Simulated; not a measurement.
# Ag2N6C8Pb2Pt4O8, PBE: a self-consistent calculation at fixed positions

Program: an electronic-structure code (development build), plane waves with its own PAW datasets. The cell is a stack of two films. It was generated, and needn't be a real material.

## Input

Lengths are in Å, energies in eV and positions fractional. Keys for the starting density, mixing and convergence are left out.

```yaml
crystal:
  lattice:
    - [6.366279, 0.062568, 0.007753]
    - [-2.886978, -6.102956, 0.061482]
    - [0.013942, -0.125652, 11.309516]
  atoms:
    - { symbol: Ag, position: [0.996633, 0.515322, 0.23854] }
    - { symbol: Ag, position: [0.621986, 0.767687, 0.140426] }
    - { symbol: "N", position: [0.178787, 0.362672, 0.326544] }
    - { symbol: "N", position: [0.968699, 0.939053, 0.055924] }
    - { symbol: C, position: [0.32316, 0.269407, 0.352508] }
    - { symbol: C, position: [0.178804, 0.011473, 0.011437] }
    - { symbol: "N", position: [0.857782, 0.731066, 0.350479] }
    - { symbol: "N", position: [0.298679, 0.547903, 0.027268] }
    - { symbol: "N", position: [0.709406, 0.395501, 0.097908] }
    - { symbol: "N", position: [0.475059, 0.890976, 0.278494] }
    - { symbol: C, position: [0.849651, 0.780361, 0.446791] }
    - { symbol: C, position: [0.581089, 0.265584, 0.515101] }
    - { symbol: C, position: [0.556161, 0.248626, 0.044608] }
    - { symbol: C, position: [0.474896, 0.019812, 0.337684] }
    - { symbol: C, position: [0.812973, 0.887245, 0.550806] }
    - { symbol: C, position: [0.446559, 0.190665, 0.396258] }
    - { symbol: Pb, position: [0.025593, 0.901844, 0.757057] }
    - { symbol: Pb, position: [0.406598, 0.547841, 0.63518] }
    - { symbol: Pt, position: [0.575709, 0.04648, 0.892986] }
    - { symbol: Pt, position: [0.098285, 0.538203, 0.899006] }
    - { symbol: Pt, position: [0.73925, 0.251107, 0.69882] }
    - { symbol: Pt, position: [0.580085, 0.519436, 0.895443] }
    - { symbol: O, position: [0.395751, 0.680568, 0.835578] }
    - { symbol: O, position: [0.765272, 0.367509, 0.956255] }
    - { symbol: O, position: [0.6758, 0.507254, 0.747149] }
    - { symbol: O, position: [0.754227, 0.948406, 0.648262] }
    - { symbol: O, position: [0.007637, 0.307866, 0.764549] }
    - { symbol: O, position: [0.428972, 0.14462, 0.618863] }
    - { symbol: O, position: [0.352244, 0.171428, 0.878717] }
    - { symbol: O, position: [0.794894, 0.898514, 0.905833] }
kpoints:
  mp_grid: { grid: [3, 3, 2], shift: [0.5, 0.5, 0.0] }
magnetization:
  spin_polarized: false
scf:
  occupations: { method: fermi_dirac }
  lower_state_search: "off"
hamiltonian:
  pseudopotentials: { kind: paw }
  xc: pbe
total_charge: -1
basis:
  ecutwfc: 420
```

## Result

- Free energy: -97882.9555 eV per cell, -3262.7652 eV per atom (its zero depends on the PAW datasets)
- Energy extrapolated to zero smearing: -97882.7022 eV per cell
- Valence electrons: 249
- k-points at the start of the run: 10
- Spin: not polarised

Electrons near each atom are the smooth valence density's integral over a sphere (radii in Å: Ag 1.40, N 1.02, C 1.06, Pb 1.40, Pt 1.40, O 0.95). The spheres may overlap, only waves up to 11 Å⁻¹ are summed, and the values aren't ionic charges.

| Atom | Electrons |
|---|---|
| Ag 1 | 17.95 |
| Ag 2 | 17.97 |
| N 3 | 4.94 |
| N 4 | 5.00 |
| C 5 | 4.74 |
| C 6 | 4.01 |
| N 7 | 5.34 |
| N 8 | 4.62 |
| N 9 | 5.30 |
| N 10 | 5.48 |
| C 11 | 4.89 |
| C 12 | 3.88 |
| C 13 | 4.67 |
| C 14 | 5.17 |
| C 15 | 4.57 |
| C 16 | 5.00 |
| Pb 17 | 12.01 |
| Pb 18 | 11.91 |
| Pt 19 | 17.31 |
| Pt 20 | 17.56 |
| Pt 21 | 17.78 |
| Pt 22 | 17.61 |
| O 23 | 5.76 |
| O 24 | 5.86 |
| O 25 | 5.85 |
| O 26 | 5.93 |
| O 27 | 5.81 |
| O 28 | 5.71 |
| O 29 | 5.62 |
| O 30 | 5.59 |

Long-wave Fourier components of the smooth valence density, as its integral over the cell times exp(-iG·r), in electrons:

| h k l | d, Å | Re | Im |
|---|---|---|---|
| 0 0 1 | 11.307 | 47.4 | 44.8 |
| 0 1 0 | 6.073 | -23.2 | 1.62 |
| 1 0 0 | 5.728 | -23.6 | 36.0 |
| 0 0 2 | 5.654 | -26.4 | 22.2 |
| 1 -1 0 | 5.548 | -9.90 | 2.68 |
| 0 1 1 | 5.400 | 7.95 | 18.1 |
| 0 1 -1 | 5.302 | -34.6 | 6.93 |
| 1 0 1 | 5.134 | -16.8 | -5.25 |
| 1 0 -1 | 5.086 | 5.23 | 20.1 |
| 1 -1 -1 | 4.998 | -11.0 | 4.60 |
| 1 -1 1 | 4.963 | -6.92 | 7.01 |
| 0 1 2 | 4.184 | 16.0 | -6.94 |
| 0 1 -2 | 4.094 | 3.68 | 3.82 |
| 1 0 2 | 4.047 | -1.94 | -1.77 |

This state isn't known to be the ground state.
